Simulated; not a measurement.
# Si2YAu2, HSE06 with spin-orbit coupling: a self-consistent calculation at fixed positions

Program: an electronic-structure code (development build), plane waves with its own PAW datasets. The cell is a known structure type with other elements put in, at an estimated volume. It was generated, and needn't be a real material.

## Input

Lengths are in Å, energies in eV and positions fractional. Keys for the starting density, mixing and convergence are left out.

```yaml
crystal:
  lattice:
    - [0.0, 4.247855, 0.0]
    - [4.247855, 0.0, 0.0]
    - [2.123927, 2.123927, -5.257246]
  atoms:
    - { symbol: Si, position: [0.384, 0.384, 0.232] }
    - { symbol: Si, position: [0.616, 0.616, 0.768] }
    - { symbol: "Y", position: [0.0, 0.0, 0.0] }
    - { symbol: Au, position: [0.75, 0.25, 0.5] }
    - { symbol: Au, position: [0.25, 0.75, 0.5] }
kpoints:
  mp_grid: { grid: [3, 3, 2], shift: [0, 0, 0] }
magnetization:
  noncollinear: true
  spin_orbit: true
scf:
  occupations: { method: fermi_dirac }
hamiltonian:
  pseudopotentials: { kind: paw_fr }
  xc: hse06
basis:
  ecutwfc: 420
```

## Result

The hybrid ran on the mesh above. Its free energy and density were then corrected to a 5×5×4 mesh, by adding the change that a PBE run showed between the two meshes.

- Free energy: -31457.0790 eV per cell, -6291.4158 eV per atom (its zero depends on the PAW datasets)
- Valence electrons: 57
- k-points at the start of the run: 8
- Spin: spinor wavefunctions, with every site's spin moment under 0.01 μB

Electrons near each atom are the smooth valence density's integral over a sphere (radii in Å: Si 1.40, Y 1.40, Au 1.40). The spheres may overlap, only waves up to 11 Å⁻¹ are summed, and the values aren't ionic charges.

| Atom | Electrons |
|---|---|
| Si 1 | 3.52 |
| Si 2 | 3.52 |
| Y 3 | 8.70 |
| Au 4 | 18.06 |
| Au 5 | 18.06 |

Long-wave Fourier components of the smooth valence density, as its integral over the cell times exp(-iG·r), in electrons:

| h k l | d, Å | Re | Im |
|---|---|---|---|
| 0 0 1 | 5.257 | -23.3 | 0.00 |
| 0 1 0 | 3.939 | 3.89 | 0.00 |
| 0 1 1 | 3.939 | 3.89 | 0.00 |
| 1 0 0 | 3.939 | 3.89 | 0.00 |
| 1 0 1 | 3.939 | 3.89 | 0.00 |
| 1 1 1 | 3.004 | -16.3 | 0.00 |
| 1 -1 0 | 3.004 | -16.3 | 0.00 |
| 0 1 2 | 2.703 | 5.32 | 0.00 |
| 0 1 -1 | 2.703 | 5.32 | 0.00 |
| 1 0 2 | 2.703 | 5.32 | 0.00 |
| 1 0 -1 | 2.703 | 5.32 | 0.00 |
| 0 0 2 | 2.629 | 23.6 | 0.00 |
| 1 1 0 | 2.608 | 24.8 | 0.00 |
| 1 1 2 | 2.608 | 24.8 | 0.00 |

This state isn't known to be the ground state.
